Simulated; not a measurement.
# Bi2, PBE: a self-consistent calculation at fixed positions

Program: an electronic-structure code (development build), plane waves with its own PAW datasets. The cell is a known structure type with other elements put in, then strained and with its atoms displaced. It was generated, and needn't be a real material.

## Input

Lengths are in Å, energies in eV and positions fractional. Keys for the starting density, mixing and convergence are left out.

```yaml
crystal:
  lattice:
    - [2.045498, 3.762866, -0.05841]
    - [-2.450165, 3.996501, 0.007568]
    - [0.076827, -2.612287, 4.08136]
  atoms:
    - { symbol: Bi, position: [0.774143, 0.69309, 0.255918] }
    - { symbol: Bi, position: [0.250914, 0.246443, 0.709578] }
kpoints:
  mp_grid: { grid: [5, 5, 5], shift: [0.0, 0.5, 0.5] }
magnetization:
  spin_polarized: false
scf:
  occupations: { method: fermi_dirac }
  lower_state_search: "off"
hamiltonian:
  pseudopotentials: { kind: paw }
  xc: pbe
basis:
  ecutwfc: 420
```

## Result

- Free energy: -24793.0109 eV per cell, -12396.5054 eV per atom (its zero depends on the PAW datasets)
- Energy extrapolated to zero smearing: -24793.0000 eV per cell
- Valence electrons: 30
- k-points at the start of the run: 63
- Spin: not polarised

Electrons near each atom are the smooth valence density's integral over a sphere (radii in Å: Bi 1.40). The spheres may overlap, only waves up to 11 Å⁻¹ are summed, and the values aren't ionic charges.

| Atom | Electrons |
|---|---|
| Bi 1 | 12.79 |
| Bi 2 | 12.79 |

Long-wave Fourier components of the smooth valence density, as its integral over the cell times exp(-iG·r), in electrons:

| h k l | d, Å | Re | Im |
|---|---|---|---|
| 0 0 1 | 4.063 | -2.97 | -0.32 |
| 0 1 0 | 3.875 | -3.25 | -0.62 |
| 1 1 -1 | 3.699 | 4.56 | 0.01 |
| 1 0 0 | 3.517 | 1.34 | -0.11 |
| 0 1 -1 | 3.350 | -16.7 | -1.36 |
| 1 1 0 | 3.241 | -16.8 | -1.88 |
| 1 0 -1 | 3.215 | -16.5 | 3.13 |
| 0 1 1 | 2.460 | 11.8 | 3.61 |
| 1 1 -2 | 2.410 | 11.0 | -1.16 |
| 1 2 -1 | 2.340 | 10.3 | 2.01 |
| 1 0 1 | 2.318 | 11.0 | 0.33 |
| 1 -1 0 | 2.238 | 9.96 | -2.74 |
| 2 1 -1 | 2.138 | 9.69 | -0.74 |
| 0 1 -2 | 2.072 | 4.03 | -0.11 |

This state isn't known to be the ground state.
